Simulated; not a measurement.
# Zn13Fe, r2SCAN +U: a self-consistent calculation at fixed positions

Program: an electronic-structure code (development build), plane waves with its own PAW datasets. The cell matches entry 2010723 of the Crystallography Open Database, at 1.025 times its volume per atom.

## Input

Lengths are in Å, energies in eV and positions fractional. Keys for the starting density, mixing and convergence are left out.

```yaml
crystal:
  lattice:
    - [3.662102, 3.830496, 4.067061]
    - [3.662102, -3.830496, 4.067061]
    - [3.090421, 0.0, -4.067061]
  atoms:
    - { symbol: Zn, position: [0.0, 0.0, 0.0] }
    - { symbol: Fe, position: [0.0, 0.0, 0.5] }
    - { symbol: Zn, position: [0.61406, 0.61406, 0.93392] }
    - { symbol: Zn, position: [0.38594, 0.38594, 0.06608] }
    - { symbol: Zn, position: [0.22002, 0.22002, 0.37074] }
    - { symbol: Zn, position: [0.77998, 0.77998, 0.62926] }
    - { symbol: Zn, position: [0.37112, 0.78158, 0.3187] }
    - { symbol: Zn, position: [0.21842, 0.62888, 0.6813] }
    - { symbol: Zn, position: [0.62888, 0.21842, 0.6813] }
    - { symbol: Zn, position: [0.78158, 0.37112, 0.3187] }
    - { symbol: Zn, position: [0.3544, 0.9965, 0.8023] }
    - { symbol: Zn, position: [0.0035, 0.6456, 0.1977] }
    - { symbol: Zn, position: [0.6456, 0.0035, 0.1977] }
    - { symbol: Zn, position: [0.9965, 0.3544, 0.8023] }
kpoints:
  mp_grid: { grid: [3, 3, 4], shift: [0.5, 0.5, 0.0] }
magnetization:
  spin_polarized: false
scf:
  occupations: { method: fermi_dirac }
  lower_state_search: "off"
hamiltonian:
  pseudopotentials: { kind: paw }
  xc: r2scan
  hubbard: { projectors: atomic, sites: [{ species: Fe, l: d, u_eff: 4.0 }] }
basis:
  ecutwfc: 500
```

## Result

- Free energy: -47715.8150 eV per cell, -3408.2725 eV per atom (its zero depends on the PAW datasets)
- Energy extrapolated to zero smearing: -47715.7694 eV per cell
- Valence electrons: 172
- k-points at the start of the run: 14
- Spin: not polarised

Electrons near each atom are the smooth valence density's integral over a sphere (radii in Å: Zn 1.40, Fe 1.40). The spheres may overlap, only waves up to 11 Å⁻¹ are summed, and the values aren't ionic charges.

| Atom | Electrons |
|---|---|
| Zn 1 | 11.37 |
| Fe 2 | 15.95 |
| Zn 3 | 11.37 |
| Zn 4 | 11.37 |
| Zn 5 | 11.25 |
| Zn 6 | 11.25 |
| Zn 7 | 11.26 |
| Zn 8 | 11.26 |
| Zn 9 | 11.26 |
| Zn 10 | 11.26 |
| Zn 11 | 11.33 |
| Zn 12 | 11.33 |
| Zn 13 | 11.33 |
| Zn 14 | 11.33 |

Eigenvalues of the Hubbard occupation matrices (for one spin):

- Fe 2 3d: 0.71 0.75 0.79 0.82 0.82

Long-wave Fourier components of the smooth valence density, as its integral over the cell times exp(-iG·r), in electrons:

| h k l | d, Å | Re | Im |
|---|---|---|---|
| 0 1 0 | 6.239 | 11.1 | 0.00 |
| 1 0 0 | 6.239 | 11.1 | 0.00 |
| 1 1 0 | 5.377 | 7.45 | 0.00 |
| 0 0 1 | 5.018 | -3.05 | 0.00 |
| 0 1 -1 | 4.135 | -12.9 | 0.00 |
| 1 0 -1 | 4.135 | -12.9 | 0.00 |
| 1 1 -1 | 4.067 | -8.85 | 0.00 |
| 1 -1 0 | 3.830 | 4.61 | 0.00 |
| 1 0 1 | 3.718 | -13.0 | 0.00 |
| 0 1 1 | 3.718 | -13.0 | 0.00 |
| 1 1 1 | 3.368 | -2.07 | 0.00 |
| 2 1 0 | 3.247 | 4.87 | 0.00 |
| 1 2 0 | 3.247 | 4.87 | 0.00 |
| 0 2 0 | 3.120 | 2.89 | 0.00 |

This state isn't known to be the ground state.
